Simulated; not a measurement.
# Sb2Mg2Cu, PBE: a self-consistent calculation at fixed positions

Program: an electronic-structure code (development build), plane waves with its own PAW datasets. The cell is a known structure type with other elements put in, at an estimated volume. It was generated, and needn't be a real material.

## Input

Lengths are in Å, energies in eV and positions fractional. Keys for the starting density, mixing and convergence are left out.

```yaml
crystal:
  lattice:
    - [4.413115, 0.0, 0.0]
    - [-2.206557, 3.821873, 0.0]
    - [0.0, 0.0, 7.397037]
  atoms:
    - { symbol: Sb, position: [0.3333, 0.6667, 0.26] }
    - { symbol: Sb, position: [0.6667, 0.3333, 0.74] }
    - { symbol: Mg, position: [0.3333, 0.6667, 0.62] }
    - { symbol: Mg, position: [0.6667, 0.3333, 0.38] }
    - { symbol: Cu, position: [0.0, 0.0, 0.0] }
kpoints:
  mp_grid: { grid: [5, 5, 3], shift: [0.0, 0.0, 0.5] }
magnetization:
  spin_polarized: false
scf:
  occupations: { method: fermi_dirac }
  lower_state_search: "off"
hamiltonian:
  pseudopotentials: { kind: paw }
  xc: pbe
basis:
  ecutwfc: 420
```

## Result

- Free energy: -23440.6789 eV per cell, -4688.1358 eV per atom (its zero depends on the PAW datasets)
- Energy extrapolated to zero smearing: -23440.6310 eV per cell
- Valence electrons: 69
- k-points at the start of the run: 24
- Spin: not polarised

Electrons near each atom are the smooth valence density's integral over a sphere (radii in Å: Sb 1.40, Mg 1.40, Cu 1.40). The spheres may overlap, only waves up to 11 Å⁻¹ are summed, and the values aren't ionic charges.

| Atom | Electrons |
|---|---|
| Sb 1 | 13.28 |
| Sb 2 | 13.28 |
| Mg 3 | 9.17 |
| Mg 4 | 9.17 |
| Cu 5 | 17.94 |

Long-wave Fourier components of the smooth valence density, as its integral over the cell times exp(-iG·r), in electrons:

| h k l | d, Å | Re | Im |
|---|---|---|---|
| 0 0 1 | 7.397 | 2.92 | 0.00 |
| 1 0 0 | 3.822 | -2.50 | 0.00 |
| 0 1 0 | 3.822 | -2.50 | 0.00 |
| 1 -1 0 | 3.822 | -2.52 | 0.00 |
| 0 0 2 | 3.699 | -3.83 | 0.00 |
| 1 0 1 | 3.395 | 13.3 | 0.00 |
| 1 0 -1 | 3.395 | 29.5 | 0.00 |
| 0 1 1 | 3.395 | 29.5 | 0.00 |
| 0 1 -1 | 3.395 | 13.3 | 0.00 |
| 1 -1 1 | 3.395 | 29.5 | 0.00 |
| 1 -1 -1 | 3.395 | 13.3 | 0.00 |
| 0 1 2 | 2.658 | 30.9 | 0.00 |
| 0 1 -2 | 2.658 | 11.4 | 0.00 |
| 1 0 2 | 2.658 | 11.4 | 0.00 |

This state isn't known to be the ground state.
